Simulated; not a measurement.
# LiPd2Si2, a composed functional: a self-consistent calculation at fixed positions

Program: an electronic-structure code (development build), plane waves with its own PAW datasets. The cell is a known structure type with other elements put in, at an estimated volume. It was generated, and needn't be a real material.

## Input

Lengths are in Å, energies in eV and positions fractional. Keys for the starting density, mixing and convergence are left out.

```yaml
crystal:
  lattice:
    - [0.0, 3.861406, 0.0]
    - [3.861406, 0.0, 0.0]
    - [1.930703, 1.930703, -4.541985]
  atoms:
    - { symbol: Li, position: [0.0, 0.0, 0.0], spin: 0.0 }
    - { symbol: Pd, position: [0.75, 0.25, 0.5], spin: 1.0 }
    - { symbol: Pd, position: [0.25, 0.75, 0.5], spin: 1.0 }
    - { symbol: Si, position: [0.375, 0.375, 0.25], spin: 0.0 }
    - { symbol: Si, position: [0.625, 0.625, 0.75], spin: 0.0 }
kpoints:
  mp_grid: { grid: [3, 3, 2], shift: [0, 0, 0] }
magnetization:
  spin_polarized: true
scf:
  occupations: { method: fermi_dirac }
hamiltonian:
  pseudopotentials: { kind: paw }
  xc: { preset: r2scan0, exx: 0.245 }
basis:
  ecutwfc: 500
```

## Result

The hybrid ran on the mesh above. Its free energy and density were then corrected to a 5×5×4 mesh, by adding the change that an r2SCAN run showed between the two meshes.

- Free energy: -15453.7543 eV per cell, -3090.7509 eV per atom (its zero depends on the PAW datasets)
- Valence electrons: 47
- k-points at the start of the run: 8
- Spin: collinear, with every site's spin moment under 0.01 μB

Electrons near each atom are the smooth valence density's integral over a sphere (radii in Å: Li 1.40, Pd 1.40, Si 1.40). The spheres may overlap, only waves up to 11 Å⁻¹ are summed, and the values aren't ionic charges.

| Atom | Electrons |
|---|---|
| Li 1 | 2.72 |
| Pd 2 | 18.09 |
| Pd 3 | 18.09 |
| Si 4 | 4.39 |
| Si 5 | 4.39 |

Long-wave Fourier components of the smooth valence density, as its integral over the cell times exp(-iG·r), in electrons:

| h k l | d, Å | Re | Im |
|---|---|---|---|
| 0 0 1 | 4.542 | -27.0 | 0.00 |
| 0 1 0 | 3.554 | -0.27 | 0.00 |
| 0 1 1 | 3.554 | -0.27 | 0.00 |
| 1 0 0 | 3.554 | -0.27 | 0.00 |
| 1 0 1 | 3.554 | -0.27 | 0.00 |
| 1 1 1 | 2.730 | -18.2 | 0.00 |
| 1 -1 0 | 2.730 | -18.2 | 0.00 |
| 0 1 2 | 2.383 | 2.14 | 0.00 |
| 0 1 -1 | 2.383 | 2.15 | 0.00 |
| 1 0 2 | 2.383 | 2.14 | 0.00 |
| 1 0 -1 | 2.383 | 2.15 | 0.00 |
| 1 1 0 | 2.340 | 19.9 | 0.00 |
| 1 1 2 | 2.340 | 19.9 | 0.00 |
| 1 -1 1 | 2.340 | 19.9 | 0.00 |

This state isn't known to be the ground state.
